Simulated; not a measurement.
# F9Hg3Cs3, a composed functional: a self-consistent calculation at fixed positions

Program: an electronic-structure code (development build), plane waves with its own PAW datasets. The cell is disordered. It was generated, and needn't be a real material.

## Input

Lengths are in Å, energies in eV and positions fractional. Keys for the starting density, mixing and convergence are left out.

```yaml
crystal:
  lattice:
    - [7.669915, 0.256531, 0.772508]
    - [-0.989007, 6.876012, 1.105279]
    - [1.115132, -0.555912, 6.080278]
  atoms:
    - { symbol: F, position: [0.661675, 0.428114, 0.973623] }
    - { symbol: F, position: [0.895846, 0.483126, 0.821498] }
    - { symbol: F, position: [0.027278, 0.06921, 0.547653] }
    - { symbol: F, position: [0.823432, 0.269033, 0.99961] }
    - { symbol: F, position: [0.694378, 0.358903, 0.693095] }
    - { symbol: F, position: [0.933414, 0.182454, 0.20644] }
    - { symbol: Hg, position: [0.134078, 0.64668, 0.90068] }
    - { symbol: Cs, position: [0.189396, 0.46951, 0.388924] }
    - { symbol: F, position: [0.630206, 0.740997, 0.521863] }
    - { symbol: F, position: [0.216282, 0.930638, 0.36878] }
    - { symbol: F, position: [0.436495, 0.582086, 0.669327] }
    - { symbol: Hg, position: [0.929878, 0.834254, 0.361496] }
    - { symbol: Hg, position: [0.649089, 0.467589, 0.338796] }
    - { symbol: Cs, position: [0.74094, 0.854066, 0.928097] }
    - { symbol: Cs, position: [0.300524, 0.116559, 0.864848] }
kpoints:
  mp_grid: { grid: [3, 3, 3], shift: [0.5, 0.0, 0.0] }
magnetization:
  spin_polarized: false
scf:
  occupations: { method: fermi_dirac }
  lower_state_search: "off"
hamiltonian:
  pseudopotentials: { kind: paw }
  xc: { exchange: r2scan, correlation: pbesol }
basis:
  ecutwfc: 500
```

## Result

- Free energy: -65903.3303 eV per cell, -4393.5554 eV per atom (its zero depends on the PAW datasets)
- Energy extrapolated to zero smearing: -65903.2291 eV per cell
- Valence electrons: 150
- k-points at the start of the run: 14
- Spin: not polarised

Electrons near each atom are the smooth valence density's integral over a sphere (radii in Å: F 0.96, Hg 1.40, Cs 1.40). The spheres may overlap, only waves up to 11 Å⁻¹ are summed, and the values aren't ionic charges.

| Atom | Electrons |
|---|---|
| F 1 | 6.65 |
| F 2 | 6.69 |
| F 3 | 6.70 |
| F 4 | 6.55 |
| F 5 | 6.64 |
| F 6 | 6.59 |
| Hg 7 | 18.51 |
| Cs 8 | 6.70 |
| F 9 | 6.68 |
| F 10 | 6.67 |
| F 11 | 6.67 |
| Hg 12 | 18.42 |
| Hg 13 | 18.35 |
| Cs 14 | 6.70 |
| Cs 15 | 6.68 |

Long-wave Fourier components of the smooth valence density, as the integral over the cell of the density times exp(-iG·r), in electrons:

| h k l | d, Å | Re | Im |
|---|---|---|---|
| 1 0 0 | 7.376 | 23.9 | 22.0 |
| 0 1 0 | 6.988 | -25.9 | 14.2 |
| 0 0 1 | 5.955 | -6.46 | -3.53 |
| 1 0 1 | 5.433 | 17.6 | -11.1 |
| 1 -1 0 | 5.368 | 9.53 | -24.0 |
| 1 1 0 | 4.822 | 32.6 | -5.66 |
| 0 1 1 | 4.696 | -8.67 | -21.8 |
| 0 1 -1 | 4.385 | -8.80 | 0.81 |
| 1 -1 1 | 4.322 | -44.4 | -19.0 |
| 1 1 1 | 4.257 | -9.41 | -2.26 |
| 1 0 -1 | 4.107 | -4.73 | 5.18 |
| 1 -1 -1 | 3.719 | -27.4 | 22.7 |
| 2 0 0 | 3.688 | -8.56 | -18.3 |
| 2 0 1 | 3.620 | -13.4 | -0.65 |

This state isn't known to be the ground state.
